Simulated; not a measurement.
# Rh2Bi2, PBE: a self-consistent calculation at fixed positions

Program: an electronic-structure code (development build), plane waves with its own PAW datasets. The cell is strained, with displaced atoms. It was generated, and needn't be a real material.

## Input

Lengths are in Å, energies in eV and positions fractional. Keys for the starting density, mixing and convergence are left out.

```yaml
crystal:
  lattice:
    - [4.031745, -0.007416, -0.044047]
    - [-2.022295, 3.546612, 0.049625]
    - [-0.060927, 0.044087, 5.604136]
  atoms:
    - { symbol: Rh, position: [0.968134, 0.998187, 0.999966], spin: 1, spin_axis: [1.0, 0.0, 0.0] }
    - { symbol: Rh, position: [0.031769, 0.950323, 0.515359], spin: 1, spin_axis: [1.0, 0.0, 0.0] }
    - { symbol: Bi, position: [0.354499, 0.721597, 0.263944] }
    - { symbol: Bi, position: [0.678182, 0.325558, 0.748782] }
kpoints:
  mp_grid: { grid: [5, 5, 3], shift: [0.5, 0.5, 0.5] }
magnetization:
  noncollinear: true
  spin_orbit: false
  spin_spiral: { q: [0.195, -0.167, -0.277] }
scf:
  occupations: { method: fermi_dirac }
hamiltonian:
  pseudopotentials: { kind: paw }
  xc: pbe
basis:
  ecutwfc: 420
```

## Result

- Free energy: -37598.5804 eV per cell, -9399.6451 eV per atom (its zero depends on the PAW datasets)
- Energy extrapolated to zero smearing: -37598.5498 eV per cell
- Valence electrons: 64
- k-points at the start of the run: 38
- Spin: spinor wavefunctions, with every site's spin moment under 0.01 μB

Electrons near each atom are the smooth valence density's integral over a sphere (radii in Å: Rh 1.40, Bi 1.40). The spheres may overlap, only waves up to 11 Å⁻¹ are summed, and the values aren't ionic charges.

| Atom | Electrons |
|---|---|
| Rh 1 | 16.46 |
| Rh 2 | 16.62 |
| Bi 3 | 13.06 |
| Bi 4 | 13.08 |

Long-wave Fourier components of the smooth valence density, as its integral over the cell times exp(-iG·r), in electrons:

| h k l | d, Å | Re | Im |
|---|---|---|---|
| 0 0 1 | 5.603 | -1.08 | 1.48 |
| 0 1 0 | 3.543 | 17.8 | 4.77 |
| 1 -1 0 | 3.509 | 10.7 | -4.19 |
| 1 0 0 | 3.498 | 14.1 | 0.99 |
| 0 1 1 | 3.015 | 15.2 | -5.06 |
| 1 -1 -1 | 3.010 | -10.9 | 5.48 |
| 1 0 -1 | 2.982 | 13.5 | 2.42 |
| 0 1 -1 | 2.973 | -13.5 | -2.60 |
| 1 0 1 | 2.953 | -12.4 | 7.07 |
| 1 -1 1 | 2.939 | 14.0 | 8.16 |
| 0 0 2 | 2.801 | 5.63 | -0.78 |
| 1 -1 -2 | 2.218 | 22.4 | -0.03 |
| 0 1 2 | 2.214 | 17.8 | 0.52 |
| 1 0 -2 | 2.199 | 19.8 | 1.33 |

This state isn't known to be the ground state.
